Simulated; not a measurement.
# Li4C4Rh, PBE: a self-consistent calculation at fixed positions

Program: an electronic-structure code (development build), plane waves with its own PAW datasets. The cell is a known structure type with other elements put in, at an estimated volume. It was generated, and needn't be a real material.

## Input

Lengths are in Å, energies in eV and positions fractional. Keys for the starting density, mixing and convergence are left out.

```yaml
crystal:
  lattice:
    - [0.0, 0.0, 4.130704]
    - [3.18264, -3.18264, 2.065352]
    - [3.18264, 3.18264, -2.065352]
  atoms:
    - { symbol: Li, position: [0.211, 0.184, 0.606] }
    - { symbol: Li, position: [0.395, 0.394, 0.184] }
    - { symbol: Li, position: [0.789, 0.816, 0.394] }
    - { symbol: Li, position: [0.605, 0.606, 0.816] }
    - { symbol: C, position: [0.292, 0.774, 0.358] }
    - { symbol: C, position: [0.066, 0.642, 0.774] }
    - { symbol: C, position: [0.708, 0.226, 0.642] }
    - { symbol: C, position: [0.934, 0.358, 0.226] }
    - { symbol: Rh, position: [0.0, 0.0, 0.0] }
kpoints:
  mp_grid: { grid: [5, 4, 4], shift: [0.5, 0.0, 0.0] }
magnetization:
  spin_polarized: false
scf:
  occupations: { method: fermi_dirac }
  lower_state_search: "off"
hamiltonian:
  pseudopotentials: { kind: paw }
  xc: pbe
basis:
  ecutwfc: 420
```

## Result

- Free energy: -8213.2409 eV per cell, -912.5823 eV per atom (its zero depends on the PAW datasets)
- Energy extrapolated to zero smearing: -8213.1666 eV per cell
- Valence electrons: 45
- k-points at the start of the run: 42
- Spin: not polarised

Electrons near each atom are the smooth valence density's integral over a sphere (radii in Å: Li 1.40, C 1.06, Rh 1.40). The spheres may overlap, only waves up to 11 Å⁻¹ are summed, and the values aren't ionic charges.

| Atom | Electrons |
|---|---|
| Li 1 | 3.77 |
| Li 2 | 3.77 |
| Li 3 | 3.77 |
| Li 4 | 3.77 |
| C 5 | 3.60 |
| C 6 | 3.60 |
| C 7 | 3.60 |
| C 8 | 3.60 |
| Rh 9 | 17.24 |

Long-wave Fourier components of the smooth valence density, as its integral over the cell times exp(-iG·r), in electrons:

| h k l | d, Å | Re | Im |
|---|---|---|---|
| 0 0 1 | 4.501 | 8.68 | 0.00 |
| 0 1 0 | 4.501 | 8.68 | 0.00 |
| 1 0 0 | 3.465 | 13.0 | 0.00 |
| 1 0 -1 | 3.465 | 13.0 | 0.00 |
| 1 1 0 | 3.465 | 13.0 | 0.00 |
| 1 1 -1 | 3.465 | 13.0 | 0.00 |
| 0 1 1 | 3.183 | 7.73 | 0.00 |
| 0 1 -1 | 3.183 | 7.73 | 0.00 |
| 1 0 1 | 2.344 | 6.56 | 0.00 |
| 1 0 -2 | 2.344 | 8.71 | 0.00 |
| 1 1 1 | 2.344 | 8.71 | 0.00 |
| 1 1 -2 | 2.344 | 6.56 | 0.00 |
| 1 2 0 | 2.344 | 6.56 | 0.00 |
| 1 2 -1 | 2.344 | 8.71 | 0.00 |

This state isn't known to be the ground state.
